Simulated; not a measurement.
# NaO2Ir, a composed functional: a self-consistent calculation at fixed positions

Program: an electronic-structure code (development build), plane waves with its own PAW datasets. The cell is a known structure type with other elements put in, then strained and with its atoms displaced. It was generated, and needn't be a real material.

## Input

Lengths are in Å, energies in eV and positions fractional. Keys for the starting density, mixing and convergence are left out.

```yaml
crystal:
  lattice:
    - [3.293831, 0.025605, 0.027438]
    - [-1.624741, 2.745293, 0.006496]
    - [0.031071, -1.799718, 5.228682]
  atoms:
    - { symbol: Na, position: [0.039505, 0.972354, 0.987866] }
    - { symbol: O, position: [0.280616, 0.475605, 0.697691] }
    - { symbol: O, position: [0.82032, 0.60138, 0.277574] }
    - { symbol: Ir, position: [0.472597, 0.018753, 0.502343] }
kpoints:
  mp_grid: { grid: [6, 7, 4], shift: [0.0, 0.0, 0.0] }
magnetization:
  spin_polarized: false
scf:
  occupations: { method: fermi_dirac }
  lower_state_search: "off"
hamiltonian:
  pseudopotentials: { kind: paw }
  xc: { exchange: { rpw86: 0.89, pbe: 0.11 }, correlation: lda }
basis:
  ecutwfc: 420
```

## Result

- Free energy: -14759.0046 eV per cell, -3689.7512 eV per atom (its zero depends on the PAW datasets)
- Energy extrapolated to zero smearing: -14759.0042 eV per cell
- Valence electrons: 38
- k-points at the start of the run: 86
- Spin: not polarised

Electrons near each atom are the smooth valence density's integral over a sphere (radii in Å: Na 1.40, O 0.95, Ir 1.40). The spheres may overlap, only waves up to 11 Å⁻¹ are summed, and the values aren't ionic charges.

| Atom | Electrons |
|---|---|
| Na 1 | 8.48 |
| O 2 | 5.74 |
| O 3 | 5.67 |
| Ir 4 | 16.04 |

Long-wave Fourier components of the smooth valence density, as its integral over the cell times exp(-iG·r), in electrons:

| h k l | d, Å | Re | Im |
|---|---|---|---|
| 0 0 1 | 5.241 | -8.76 | 0.57 |
| 1 0 0 | 2.812 | -1.84 | -3.48 |
| 1 -1 0 | 2.761 | -0.67 | -5.42 |
| 0 1 -1 | 2.709 | -3.71 | 1.94 |
| 1 0 -1 | 2.658 | 7.00 | 2.78 |
| 1 -1 1 | 2.651 | 6.16 | 0.22 |
| 0 0 2 | 2.621 | 7.62 | -0.42 |
| 0 1 0 | 2.614 | 7.43 | 1.89 |
| 1 0 1 | 2.330 | 19.7 | -1.48 |
| 1 -1 -1 | 2.277 | 18.0 | -1.59 |
| 0 1 -2 | 2.242 | 19.1 | -3.16 |
| 1 -1 2 | 2.102 | 0.59 | -3.00 |
| 0 1 1 | 2.088 | 2.87 | 1.56 |
| 1 0 -2 | 2.088 | 1.02 | -4.45 |

This state isn't known to be the ground state.
